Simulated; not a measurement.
# TeC2O2H5, PBE: a self-consistent calculation at fixed positions

Program: an electronic-structure code (development build), plane waves with its own PAW datasets. The cell is a known structure type with other elements put in, at an estimated volume, with no exact symmetry. It was generated, and needn't be a real material.

## Input

Lengths are in Å, energies in eV and positions fractional. Keys for the starting density, mixing and convergence are left out.

```yaml
crystal:
  lattice:
    - [0.76775, 3.344582, 2.746751]
    - [2.41713, -3.499235, 2.746751]
    - [3.244527, 3.499235, -2.746751]
  atoms:
    - { symbol: Te, position: [0.46058, 0.03012, 0.93218] }
    - { symbol: C, position: [0.879, 0.76, 0.415] }
    - { symbol: C, position: [0.605, 0.716, 0.679] }
    - { symbol: O, position: [0.898, 0.547, 0.149] }
    - { symbol: O, position: [0.06, 0.011, 0.485] }
    - { symbol: H, position: [0.389, 0.574, 0.591] }
    - { symbol: H, position: [0.727, 0.585, 0.768] }
    - { symbol: H, position: [0.336, 0.994, 0.132] }
    - { symbol: H, position: [0.2783, 0.1207, 0.867] }
    - { symbol: H, position: [0.667, 0.193, 0.974] }
kpoints:
  mp_grid: { grid: [4, 4, 4], shift: [0.0, 0.5, 0.0] }
magnetization:
  spin_polarized: false
scf:
  occupations: { method: fermi_dirac }
  lower_state_search: "off"
hamiltonian:
  pseudopotentials: { kind: paw }
  xc: pbe
basis:
  ecutwfc: 420
```

## Result

- Free energy: -8669.8940 eV per cell, -866.9894 eV per atom (its zero depends on the PAW datasets)
- Energy extrapolated to zero smearing: -8669.8411 eV per cell
- Valence electrons: 41
- k-points at the start of the run: 32
- Spin: not polarised

Electrons near each atom are the smooth valence density's integral over a sphere (radii in Å: Te 1.40, C 1.06, O 0.95, H 0.66). The spheres may overlap, only waves up to 11 Å⁻¹ are summed, and the values aren't ionic charges.

| Atom | Electrons |
|---|---|
| Te 1 | 16.45 |
| C 2 | 4.55 |
| C 3 | 4.73 |
| O 4 | 5.74 |
| O 5 | 5.74 |
| H 6 | 0.73 |
| H 7 | 0.72 |
| H 8 | 1.24 |
| H 9 | 1.25 |
| H 10 | 1.25 |

Long-wave Fourier components of the smooth valence density, as its integral over the cell times exp(-iG·r), in electrons:

| h k l | d, Å | Re | Im |
|---|---|---|---|
| 0 0 1 | 4.808 | 6.36 | 3.02 |
| 0 1 0 | 4.574 | 11.9 | 4.49 |
| 0 1 -1 | 4.343 | 3.29 | -12.5 |
| 1 0 0 | 4.226 | -4.17 | 1.68 |
| 1 0 1 | 3.676 | -10.5 | -12.1 |
| 1 -1 1 | 3.421 | -21.8 | -5.61 |
| 1 1 0 | 3.130 | -12.4 | -5.80 |
| 1 -1 0 | 3.079 | -3.56 | -10.0 |
| 1 0 -1 | 2.834 | -12.3 | 8.71 |
| 0 1 1 | 2.783 | 3.21 | 0.94 |
| 1 1 -1 | 2.747 | -14.8 | 0.92 |
| 0 1 -2 | 2.629 | 7.93 | -14.1 |
| 1 -1 2 | 2.566 | 0.56 | -5.75 |
| 1 1 1 | 2.514 | -10.8 | -1.01 |

This state isn't known to be the ground state.
